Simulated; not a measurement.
# Mn2S8Sc4, a composed functional: a self-consistent calculation at fixed positions

Program: an electronic-structure code (development build), plane waves with its own PAW datasets. The cell is a crystal's, with a point defect. It was generated, and needn't be a real material.

## Input

Lengths are in Å, energies in eV and positions fractional. Keys for the starting density, mixing and convergence are left out.

```yaml
crystal:
  lattice:
    - [0.040107, 5.333224, 5.325846]
    - [5.304916, 0.124196, 5.241757]
    - [5.386894, 5.331113, 0.042218]
  atoms:
    - { symbol: Mn, position: [0.281302, 0.291125, 0.2031] }
    - { symbol: S, position: [0.284884, 0.733448, 0.703986] }
    - { symbol: S, position: [0.232161, 0.243068, 0.743013] }
    - { symbol: S, position: [0.764934, 0.239417, 0.78529] }
    - { symbol: S, position: [0.749462, 0.230965, 0.291778] }
    - { symbol: S, position: [0.68266, 0.77497, 0.756753] }
    - { symbol: S, position: [0.187569, 0.72003, 0.284502] }
    - { symbol: S, position: [0.707951, 0.734457, 0.310951] }
    - { symbol: Sc, position: [0.481387, 0.53637, 0.497117] }
    - { symbol: Sc, position: [0.02591, 0.487172, 0.473544] }
    - { symbol: Sc, position: [0.469282, 0.545994, 0.992756] }
    - { symbol: Sc, position: [0.480893, 0.010767, 0.552789] }
    - { symbol: S, position: [0.094527, 0.197073, 0.112154] }
    - { symbol: Mn, position: [0.892522, 0.853783, 0.859149] }
kpoints:
  mp_grid: { grid: [3, 3, 3], shift: [0.5, 0.5, 0.5] }
magnetization:
  spin_polarized: false
scf:
  occupations: { method: fermi_dirac, width: 0.0102 }
  lower_state_search: "off"
hamiltonian:
  pseudopotentials: { kind: paw }
  xc: { exchange: { pbe: 0.79, rpbe: 0.21 }, correlation: pbe }
basis:
  ecutwfc: 420
```

## Result

- Free energy: -23574.1008 eV per cell, -1683.8643 eV per atom (its zero depends on the PAW datasets)
- Energy extrapolated to zero smearing: -23574.0981 eV per cell
- Valence electrons: 122
- k-points at the start of the run: 14
- Spin: not polarised

Electrons near each atom are the smooth valence density's integral over a sphere (radii in Å: Mn 1.40, S 1.32, Sc 1.40). The spheres may overlap, only waves up to 11 Å⁻¹ are summed, and the values aren't ionic charges.

| Atom | Electrons |
|---|---|
| Mn 1 | 14.41 |
| S 2 | 5.60 |
| S 3 | 5.47 |
| S 4 | 5.26 |
| S 5 | 5.34 |
| S 6 | 5.59 |
| S 7 | 5.54 |
| S 8 | 5.42 |
| Sc 9 | 9.91 |
| Sc 10 | 10.04 |
| Sc 11 | 9.83 |
| Sc 12 | 10.07 |
| S 13 | 5.28 |
| Mn 14 | 14.08 |

Long-wave Fourier components of the smooth valence density, as its integral over the cell times exp(-iG·r), in electrons:

| h k l | d, Å | Re | Im |
|---|---|---|---|
| 1 1 1 | 6.183 | 9.54 | 13.0 |
| 1 0 0 | 6.121 | -7.99 | -8.26 |
| 0 0 1 | 6.116 | -6.38 | 1.25 |
| 0 1 0 | 5.992 | -11.6 | 1.20 |
| 0 1 1 | 5.325 | -12.3 | 12.1 |
| 1 0 1 | 5.268 | -6.86 | 2.75 |
| 1 1 0 | 5.261 | -9.07 | 11.8 |
| 1 1 2 | 3.789 | -4.55 | 2.20 |
| 2 1 1 | 3.768 | -6.81 | -6.32 |
| 1 0 -1 | 3.758 | 21.4 | 0.50 |
| 1 2 1 | 3.727 | -7.41 | -9.97 |
| 1 -1 0 | 3.702 | 20.7 | 10.7 |
| 0 1 -1 | 3.679 | 21.6 | -13.3 |
| 0 1 2 | 3.225 | -29.5 | 6.85 |

This state isn't known to be the ground state.
